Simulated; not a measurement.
# Al2SbTe4, a composed functional: a self-consistent calculation at fixed positions

Program: an electronic-structure code (development build), plane waves with its own PAW datasets. The cell is a crystal's, with a point defect. It was generated, and needn't be a real material.

## Input

Lengths are in Å, energies in eV and positions fractional. Keys for the starting density, mixing and convergence are left out.

```yaml
crystal:
  lattice:
    - [-0.015612, 6.060497, 0.003622]
    - [6.011248, -0.015612, 0.018663]
    - [2.978812, 3.018754, -6.077512]
  atoms:
    - { symbol: Al, position: [0.546473, 0.511214, 0.974584] }
    - { symbol: Sb, position: [0.942563, 0.994936, 0.981897] }
    - { symbol: Al, position: [0.701632, 0.214803, 0.549951] }
    - { symbol: Te, position: [0.303703, 0.332036, 0.772883] }
    - { symbol: Te, position: [0.607788, 0.163483, 0.192231] }
    - { symbol: Te, position: [0.886791, 0.904707, 0.707207] }
    - { symbol: Te, position: [0.122139, 0.638017, 0.251384] }
kpoints:
  mp_grid: { grid: [2, 2, 2], shift: [0, 0, 0] }
magnetization:
  spin_polarized: false
scf:
  occupations: { method: fermi_dirac }
hamiltonian:
  pseudopotentials: { kind: paw }
  xc:
    exchange: pbe
    correlation: pbe
    exx: { coeff: 0.307, omega: 0.322 }
basis:
  ecutwfc: 420
```

## Result

The hybrid ran on the mesh above. Its free energy and density were then corrected to a 4×4×3 mesh, by adding the change that a PBE run showed between the two meshes.

- Free energy: -35502.6139 eV per cell, -5071.8020 eV per atom (its zero depends on the PAW datasets)
- Valence electrons: 85
- k-points at the start of the run: 8
- Spin: not polarised

Electrons near each atom are the smooth valence density's integral over a sphere (radii in Å: Al 1.40, Sb 1.40, Te 1.40). The spheres may overlap, only waves up to 11 Å⁻¹ are summed, and the values aren't ionic charges.

| Atom | Electrons |
|---|---|
| Al 1 | 2.29 |
| Sb 2 | 13.57 |
| Al 3 | 2.07 |
| Te 4 | 14.31 |
| Te 5 | 14.44 |
| Te 6 | 14.46 |
| Te 7 | 14.09 |

Long-wave Fourier components of the smooth valence density, as its integral over the cell times exp(-iG·r), in electrons:

| h k l | d, Å | Re | Im |
|---|---|---|---|
| 0 0 1 | 6.089 | 15.9 | 2.47 |
| 1 0 0 | 5.428 | 14.2 | 1.63 |
| 1 0 1 | 5.423 | 4.66 | 8.52 |
| 0 1 0 | 5.404 | 13.5 | -6.42 |
| 0 1 1 | 5.377 | 13.0 | 1.80 |
| 1 -1 0 | 4.279 | 10.9 | 1.38 |
| 1 1 1 | 4.257 | 11.3 | 0.16 |
| 1 -1 1 | 3.507 | -1.81 | 43.0 |
| 1 1 0 | 3.497 | 8.39 | 43.4 |
| 1 -1 -1 | 3.495 | 13.9 | -39.7 |
| 1 1 2 | 3.480 | 22.0 | -33.4 |
| 1 0 -1 | 3.374 | 1.64 | -2.84 |
| 0 1 -1 | 3.374 | 4.63 | -11.1 |
| 1 0 2 | 3.371 | 13.4 | 12.3 |

This state isn't known to be the ground state.
